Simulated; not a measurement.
# Bi2Fe2O6, PBE +U: a self-consistent calculation at fixed positions

Program: an electronic-structure code (development build), plane waves with its own PAW datasets. The cell is a slab in vacuum. It was generated, and needn't be a real material.

## Input

Lengths are in Å, energies in eV and positions fractional. Keys for the starting density, mixing and convergence are left out.

```yaml
crystal:
  lattice:
    - [5.704118, 0.0, 0.0]
    - [2.750092, 5.110397, 0.0]
    - [0.0, 0.0, 20.87540672]
  atoms:
    - { symbol: Bi, position: [0.89326, 0.938066, 0.42834745], spin: 0.0 }
    - { symbol: Bi, position: [0.273948, 0.23454, 0.54621024], spin: 0.0 }
    - { symbol: Fe, position: [0.654685, 0.520802, 0.49002481], spin: 4.0 }
    - { symbol: Fe, position: [0.924492, 0.866229, 0.59282231], spin: 4.0 }
    - { symbol: O, position: [0.851352, 0.664209, 0.52714301], spin: 0.0 }
    - { symbol: O, position: [0.403876, 0.863404, 0.41880311], spin: 0.0 }
    - { symbol: O, position: [0.378913, 0.577706, 0.5330986], spin: 0.0 }
    - { symbol: O, position: [0.898273, 0.144242, 0.52201253], spin: 0.0 }
    - { symbol: O, position: [0.528974, 0.228615, 0.42892592], spin: 0.0 }
    - { symbol: O, position: [0.937502, 0.299257, 0.4071777], spin: 0.0 }
kpoints:
  mp_grid: { grid: [4, 4, 1], shift: [0.0, 0.0, 0.0] }
magnetization:
  spin_polarized: true
scf:
  occupations: { method: fermi_dirac, width: 0.0635 }
hamiltonian:
  pseudopotentials: { kind: paw }
  xc: pbe
  hubbard:
    projectors: all-electron-ortho-atomic
    sites: [{ species: Fe, l: d, u_eff: 3.01 }]
efield:
  axis: 3
  dipole_correction: true
basis:
  ecutwfc: 420
```

## Result

- Free energy: -37143.0347 eV per cell, -3714.3035 eV per atom (its zero depends on the PAW datasets)
- Energy extrapolated to zero smearing: -37143.0110 eV per cell
- Valence electrons: 98
- k-points at the start of the run: 10
- Spin: collinear
- Total spin moment of the cell: about -1.8 μB

Electrons near each atom are the smooth valence density's integral over a sphere (radii in Å: Bi 1.40, Fe 1.40, O 0.95). The spheres may overlap, only waves up to 11 Å⁻¹ are summed, and the values aren't ionic charges. The spin moments are the program's own, from other spheres that don't overlap.

| Atom | Electrons | Spin moment, μB |
|---|---|---|
| Bi 1 | 12.83 | 0.00 |
| Bi 2 | 12.46 | 0.00 |
| Fe 3 | 16.13 | 3.33 |
| Fe 4 | 15.02 | -3.23 |
| O 5 | 5.66 | 0.01 |
| O 6 | 5.27 | -0.83 |
| O 7 | 5.66 | 0.13 |
| O 8 | 5.60 | 0.01 |
| O 9 | 5.53 | -0.27 |
| O 10 | 5.37 | -0.59 |

Long-wave Fourier components of the smooth valence density, as its integral over the cell times exp(-iG·r), in electrons:

| h k l | d, Å | Re | Im |
|---|---|---|---|
| 0 0 1 | 20.875 | -89.6 | -0.28 |
| 0 0 2 | 10.438 | 67.3 | 0.24 |
| 0 0 3 | 6.958 | -38.3 | 0.52 |
| 0 0 4 | 5.219 | 11.0 | -2.26 |
| 0 1 0 | 5.110 | 5.48 | 1.46 |
| 1 0 0 | 5.023 | 10.5 | 17.2 |
| 0 1 1 | 4.964 | -7.16 | -1.10 |
| 0 1 -1 | 4.964 | 1.74 | -0.20 |
| 1 1 0 | 4.938 | 9.12 | 6.63 |
| 1 0 1 | 4.884 | -4.86 | -10.8 |
| 1 0 -1 | 4.884 | -10.8 | -20.7 |
| 1 1 1 | 4.806 | -15.8 | -7.57 |
| 1 1 -1 | 4.806 | -0.87 | -1.33 |
| 0 1 2 | 4.590 | 2.14 | -0.06 |

This state isn't known to be the ground state.
